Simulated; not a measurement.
# La2O3, PBE: a self-consistent calculation at fixed positions

Program: an electronic-structure code (development build), plane waves with its own PAW datasets. The cell is strained, with displaced atoms. It was generated, and needn't be a real material.

## Input

Lengths are in Å, energies in eV and positions fractional. Keys for the starting density, mixing and convergence are left out.

```yaml
crystal:
  lattice:
    - [4.017332, 0.01495, -0.016089]
    - [-1.995719, 3.484402, 0.017509]
    - [-0.025055, 0.017019, 6.209432]
  atoms:
    - { symbol: La, position: [0.334637, 0.669326, 0.249309] }
    - { symbol: La, position: [0.666787, 0.329629, 0.759061] }
    - { symbol: O, position: [0.247533, 0.244801, 0.003452] }
    - { symbol: O, position: [0.746577, 0.985266, 0.996798] }
    - { symbol: O, position: [0.003907, 0.752855, 0.998769] }
kpoints:
  mp_grid: { grid: [5, 5, 3], shift: [0.5, 0.5, 0.0] }
magnetization:
  spin_polarized: false
scf:
  occupations: { method: fermi_dirac }
  lower_state_search: "off"
hamiltonian:
  pseudopotentials: { kind: paw }
  xc: pbe
basis:
  ecutwfc: 420
```

## Result

- Free energy: -14198.2547 eV per cell, -2839.6509 eV per atom (its zero depends on the PAW datasets)
- Energy extrapolated to zero smearing: -14198.1873 eV per cell
- Valence electrons: 40
- k-points at the start of the run: 38
- Spin: not polarised

Electrons near each atom are the smooth valence density's integral over a sphere (radii in Å: La 1.40, O 0.95). The spheres may overlap, only waves up to 11 Å⁻¹ are summed, and the values aren't ionic charges.

| Atom | Electrons |
|---|---|
| La 1 | 8.56 |
| La 2 | 8.60 |
| O 3 | 5.73 |
| O 4 | 5.75 |
| O 5 | 5.74 |

Long-wave Fourier components of the smooth valence density, as its integral over the cell times exp(-iG·r), in electrons:

| h k l | d, Å | Re | Im |
|---|---|---|---|
| 0 0 1 | 6.209 | 17.4 | 0.03 |
| 1 0 0 | 3.493 | -0.47 | -0.10 |
| 0 1 0 | 3.492 | 0.01 | 0.40 |
| 1 -1 0 | 3.471 | -0.20 | -0.05 |
| 0 0 2 | 3.105 | 5.21 | 0.51 |
| 0 1 1 | 3.051 | 11.6 | 0.33 |
| 1 0 -1 | 3.050 | 11.6 | 0.00 |
| 1 -1 -1 | 3.042 | -2.74 | -0.10 |
| 1 0 1 | 3.039 | -3.34 | 0.14 |
| 0 1 -1 | 3.036 | -2.85 | 0.09 |
| 1 -1 1 | 3.017 | 11.5 | -0.39 |
| 0 1 2 | 2.326 | 5.86 | 0.34 |
| 1 0 -2 | 2.326 | 6.29 | -0.01 |
| 1 -1 -2 | 2.325 | 6.05 | 0.19 |

This state isn't known to be the ground state.
